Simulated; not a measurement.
# Tb3In3Rh3, PBE: a self-consistent calculation at fixed positions

Program: an electronic-structure code (development build), plane waves with its own PAW datasets. The cell matches entry 1534765 of the Crystallography Open Database, at 1.048 times its volume per atom.

## Input

Lengths are in Å, energies in eV and positions fractional. Keys for the starting density, mixing and convergence are left out.

```yaml
crystal:
  lattice:
    - [7.59656596, 0.0, 0.0]
    - [-3.79828298, 6.57881908, 0.0]
    - [0.0, 0.0, 3.9648387]
  atoms:
    - { symbol: Tb, position: [0.59278, 0.0, 0.5] }
    - { symbol: Tb, position: [0.40722, 0.40722, 0.5] }
    - { symbol: Tb, position: [0.0, 0.59278, 0.5] }
    - { symbol: In, position: [0.2555, 0.0, 0.0] }
    - { symbol: In, position: [0.7445, 0.7445, 0.0] }
    - { symbol: In, position: [0.0, 0.2555, 0.0] }
    - { symbol: Rh, position: [0.0, 0.0, 0.5] }
    - { symbol: Rh, position: [0.3333, 0.6667, 0.0] }
    - { symbol: Rh, position: [0.6667, 0.3333, 0.0] }
kpoints:
  mp_grid: { grid: [3, 3, 5], shift: [0.0, 0.0, 0.5] }
magnetization:
  spin_polarized: true
scf:
  occupations: { method: fermi_dirac }
hamiltonian:
  pseudopotentials: { kind: paw }
  xc: pbe
basis:
  ecutwfc: 420
```

## Result

- Free energy: -65840.0203 eV per cell, -7315.5578 eV per atom (its zero depends on the PAW datasets)
- Energy extrapolated to zero smearing: -65839.6758 eV per cell
- Valence electrons: 147
- k-points at the start of the run: 12
- Spin: collinear
- Total spin moment of the cell: about 5.9 μB

Electrons near each atom are the smooth valence density's integral over a sphere (radii in Å: Tb 1.40, In 1.40, Rh 1.40). The spheres may overlap, only waves up to 11 Å⁻¹ are summed, and the values aren't ionic charges. The spin moments are the program's own, from other spheres that don't overlap.

| Atom | Electrons | Spin moment, μB |
|---|---|---|
| Tb 1 | 16.74 | 5.87 |
| Tb 2 | 16.74 | -5.88 |
| Tb 3 | 16.74 | 5.87 |
| In 4 | 11.58 | 0.00 |
| In 5 | 11.59 | 0.00 |
| In 6 | 11.58 | 0.00 |
| Rh 7 | 16.30 | 0.00 |
| Rh 8 | 16.23 | 0.01 |
| Rh 9 | 16.23 | 0.01 |

Long-wave Fourier components of the smooth valence density, as its integral over the cell times exp(-iG·r), in electrons:

| h k l | d, Å | Re | Im |
|---|---|---|---|
| 1 -1 0 | 6.579 | -0.60 | 0.00 |
| 0 1 0 | 6.579 | -0.58 | 0.00 |
| 1 0 0 | 6.579 | -0.58 | 0.00 |
| 0 0 1 | 3.965 | -0.55 | 0.00 |
| 1 -2 0 | 3.798 | 11.2 | 8.53 |
| 2 -1 0 | 3.798 | 11.2 | -8.53 |
| 1 1 0 | 3.798 | 11.2 | 8.53 |
| 1 -1 1 | 3.396 | -7.50 | 0.00 |
| 1 -1 -1 | 3.396 | -7.50 | 0.00 |
| 0 1 1 | 3.396 | -7.49 | 0.00 |
| 0 1 -1 | 3.396 | -7.49 | 0.00 |
| 1 0 1 | 3.396 | -7.49 | 0.00 |
| 1 0 -1 | 3.396 | -7.49 | 0.00 |
| 2 -2 0 | 3.289 | 13.9 | 0.00 |

This state isn't known to be the ground state. An open f shell has many self-consistent states, and a run often ends in a higher one.
